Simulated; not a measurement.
# AgLa2Sb4, a composed functional: a self-consistent calculation at fixed positions

Program: an electronic-structure code (development build), plane waves with its own PAW datasets. The cell is a crystal's, with a point defect. It was generated, and needn't be a real material.

## Input

Lengths are in Å, energies in eV and positions fractional. Keys for the starting density, mixing and convergence are left out.

```yaml
crystal:
  lattice:
    - [4.366861, -0.0045, 0.00407]
    - [-0.0045, 4.369151, 0.00243]
    - [0.010073, 0.006014, 10.788594]
  atoms:
    - { symbol: Ag, position: [0.234334, 0.760513, 0.999966] }
    - { symbol: La, position: [0.234999, 0.320058, 0.779187] }
    - { symbol: La, position: [0.715357, 0.774452, 0.22066] }
    - { symbol: Sb, position: [0.290351, 0.272354, 0.317227] }
    - { symbol: Sb, position: [0.755937, 0.779169, 0.663108] }
    - { symbol: Sb, position: [0.742096, 0.205865, 0.498743] }
    - { symbol: Sb, position: [0.224342, 0.759056, 0.494868] }
kpoints:
  mp_grid: { grid: [4, 4, 2], shift: [0.0, 0.5, 0.0] }
magnetization:
  spin_polarized: false
scf:
  occupations: { method: fermi_dirac, width: 0.0272 }
  lower_state_search: "off"
hamiltonian:
  pseudopotentials: { kind: paw }
  xc: { exchange: r2scan, correlation: pbe }
basis:
  ecutwfc: 500
```

## Result

- Free energy: -46124.4833 eV per cell, -6589.2119 eV per atom (its zero depends on the PAW datasets)
- Energy extrapolated to zero smearing: -46124.4802 eV per cell
- Valence electrons: 101
- k-points at the start of the run: 16
- Spin: not polarised

Electrons near each atom are the smooth valence density's integral over a sphere (radii in Å: Ag 1.40, La 1.40, Sb 1.40). The spheres may overlap, only waves up to 11 Å⁻¹ are summed, and the values aren't ionic charges.

| Atom | Electrons |
|---|---|
| Ag 1 | 18.02 |
| La 2 | 8.17 |
| La 3 | 8.21 |
| Sb 4 | 13.36 |
| Sb 5 | 13.42 |
| Sb 6 | 13.34 |
| Sb 7 | 13.26 |

Long-wave Fourier components of the smooth valence density, as its integral over the cell times exp(-iG·r), in electrons:

| h k l | d, Å | Re | Im |
|---|---|---|---|
| 0 0 1 | 10.789 | -19.8 | -1.40 |
| 0 0 2 | 5.394 | 12.9 | -0.77 |
| 0 1 0 | 4.369 | 3.50 | 16.4 |
| 1 0 0 | 4.367 | -0.47 | -15.1 |
| 0 1 1 | 4.051 | -11.2 | 13.3 |
| 1 0 1 | 4.051 | -6.82 | -11.8 |
| 0 1 -1 | 4.048 | 4.62 | 14.0 |
| 1 0 -1 | 4.045 | 8.89 | -21.2 |
| 0 0 3 | 3.596 | 8.62 | 2.55 |
| 1 0 2 | 3.397 | 24.0 | -13.2 |
| 0 1 2 | 3.397 | 23.8 | 12.2 |
| 0 1 -2 | 3.393 | -12.9 | 19.0 |
| 1 0 -2 | 3.391 | -14.9 | -10.1 |
| 1 -1 0 | 3.092 | -4.96 | 1.92 |

This state isn't known to be the ground state.
